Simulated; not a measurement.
# RhLiO2, r2SCAN: a self-consistent calculation at fixed positions

Program: an electronic-structure code (development build), plane waves with its own PAW datasets. The cell is strained, with displaced atoms. It was generated, and needn't be a real material.

## Input

Lengths are in Å, energies in eV and positions fractional. Keys for the starting density, mixing and convergence are left out.

```yaml
crystal:
  lattice:
    - [3.079417, -0.023394, 0.034322]
    - [-1.559969, 2.754509, -0.002192]
    - [-1.49229, 0.953249, 4.762156]
  atoms:
    - { symbol: Rh, position: [0.019599, 0.010592, 0.993741] }
    - { symbol: Li, position: [0.517429, 0.51587, 0.506209] }
    - { symbol: O, position: [0.239778, 0.75773, 0.741391] }
    - { symbol: O, position: [0.752763, 0.265364, 0.242764] }
kpoints:
  mp_grid: { grid: [7, 7, 4], shift: [0.5, 0.0, 0.0] }
magnetization:
  spin_polarized: false
scf:
  occupations: { method: fermi_dirac }
  lower_state_search: "off"
hamiltonian:
  pseudopotentials: { kind: paw }
  xc: r2scan
basis:
  ecutwfc: 500
```

## Result

- Free energy: -7757.6392 eV per cell, -1939.4098 eV per atom (its zero depends on the PAW datasets)
- Energy extrapolated to zero smearing: -7757.6391 eV per cell
- Valence electrons: 32
- k-points at the start of the run: 99
- Spin: not polarised

Electrons near each atom are the smooth valence density's integral over a sphere (radii in Å: Rh 1.40, Li 1.40, O 0.95). The spheres may overlap, only waves up to 11 Å⁻¹ are summed, and the values aren't ionic charges.

| Atom | Electrons |
|---|---|
| Rh 1 | 16.19 |
| Li 2 | 3.13 |
| O 3 | 5.63 |
| O 4 | 5.62 |

Long-wave Fourier components of the smooth valence density, as the integral over the cell of the density times exp(-iG·r), in electrons:

| h k l | d, Å | Re | Im |
|---|---|---|---|
| 0 0 1 | 4.773 | 11.4 | 0.64 |
| 0 1 0 | 2.688 | 7.70 | -0.45 |
| 1 -1 -1 | 2.648 | 7.63 | -0.95 |
| 1 0 0 | 2.634 | 7.99 | -0.95 |
| 0 1 1 | 2.571 | 2.97 | -0.31 |
| 1 -1 0 | 2.540 | 2.96 | -1.30 |
| 1 0 -1 | 2.479 | 2.74 | -1.36 |
| 0 0 2 | 2.387 | 2.79 | -0.20 |
| 1 0 1 | 2.165 | 15.6 | -0.38 |
| 0 1 -1 | 2.165 | 15.6 | -1.69 |
| 1 -1 -2 | 2.142 | 15.4 | -0.92 |
| 0 1 2 | 1.992 | 5.49 | 0.35 |
| 1 -1 1 | 1.980 | 5.31 | -0.02 |
| 1 0 -2 | 1.928 | 4.60 | -1.21 |

This state isn't known to be the ground state.
